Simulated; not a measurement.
# Se8Sr4Ge2, PBE: a self-consistent calculation at fixed positions

Program: an electronic-structure code (development build), plane waves with its own PAW datasets. The cell is strained, with displaced atoms. It was generated, and needn't be a real material.

## Input

Lengths are in Å, energies in eV and positions fractional. Keys for the starting density, mixing and convergence are left out.

```yaml
crystal:
  lattice:
    - [-10.544256, 0.090414, 0.05479]
    - [0.026604, -5.429186, 3.711545]
    - [-0.066087, 5.34909, 3.597599]
  atoms:
    - { symbol: Se, position: [0.443271, 0.152185, 0.576269] }
    - { symbol: Se, position: [0.555373, 0.580993, 0.139492] }
    - { symbol: Se, position: [0.05632, 0.127641, 0.564391] }
    - { symbol: Se, position: [0.93315, 0.561444, 0.140775] }
    - { symbol: Sr, position: [0.740205, 0.363552, 0.745291] }
    - { symbol: Sr, position: [0.253115, 0.746648, 0.349638] }
    - { symbol: Se, position: [0.762505, 0.831081, 0.684603] }
    - { symbol: Se, position: [0.252424, 0.700773, 0.840426] }
    - { symbol: Ge, position: [0.755387, 0.756647, 0.301348] }
    - { symbol: Ge, position: [0.248277, 0.316842, 0.776358] }
    - { symbol: Se, position: [0.763042, 0.091494, 0.252204] }
    - { symbol: Se, position: [0.252017, 0.263186, 0.106767] }
    - { symbol: Sr, position: [0.998536, 0.999314, 0.000236] }
    - { symbol: Sr, position: [0.499393, 0.00269, 0.984769] }
kpoints:
  mp_grid: { grid: [2, 3, 3], shift: [0.5, 0.0, 0.0] }
magnetization:
  spin_polarized: false
scf:
  occupations: { method: fermi_dirac, width: 0.029 }
  lower_state_search: "off"
hamiltonian:
  pseudopotentials: { kind: paw }
  xc: pbe
basis:
  ecutwfc: 420
```

## Result

- Free energy: -66537.3075 eV per cell, -4752.6648 eV per atom (its zero depends on the PAW datasets)
- Energy extrapolated to zero smearing: -66537.3075 eV per cell
- Valence electrons: 196
- k-points at the start of the run: 9
- Spin: not polarised

Electrons near each atom are the smooth valence density's integral over a sphere (radii in Å: Se 1.40, Sr 1.40, Ge 1.40). The spheres may overlap, only waves up to 11 Å⁻¹ are summed, and the values aren't ionic charges.

| Atom | Electrons |
|---|---|
| Se 1 | 15.02 |
| Se 2 | 15.00 |
| Se 3 | 14.97 |
| Se 4 | 15.09 |
| Sr 5 | 7.98 |
| Sr 6 | 8.00 |
| Se 7 | 15.10 |
| Se 8 | 15.07 |
| Ge 9 | 13.22 |
| Ge 10 | 13.07 |
| Se 11 | 15.15 |
| Se 12 | 15.16 |
| Sr 13 | 8.02 |
| Sr 14 | 7.99 |

Long-wave Fourier components of the smooth valence density, as the integral over the cell of the density times exp(-iG·r), in electrons:

| h k l | d, Å | Re | Im |
|---|---|---|---|
| 1 0 0 | 10.543 | 1.51 | 0.78 |
| 0 1 0 | 6.110 | 11.8 | -2.72 |
| 0 0 1 | 5.988 | 14.2 | -5.25 |
| 0 1 -1 | 5.388 | -38.1 | -0.58 |
| 1 -1 0 | 5.288 | 30.5 | 8.48 |
| 1 1 0 | 5.285 | -24.3 | 9.72 |
| 2 0 0 | 5.271 | -38.1 | 6.89 |
| 1 0 1 | 5.249 | 25.1 | -12.6 |
| 1 0 -1 | 5.166 | -27.9 | -8.29 |
| 1 -1 1 | 4.832 | -2.50 | 0.76 |
| 1 1 -1 | 4.764 | 5.72 | -2.51 |
| 2 0 1 | 3.994 | 2.51 | -8.15 |
| 2 -1 0 | 3.993 | 5.42 | 13.7 |
| 2 1 0 | 3.990 | 3.14 | -12.2 |

This state isn't known to be the ground state.
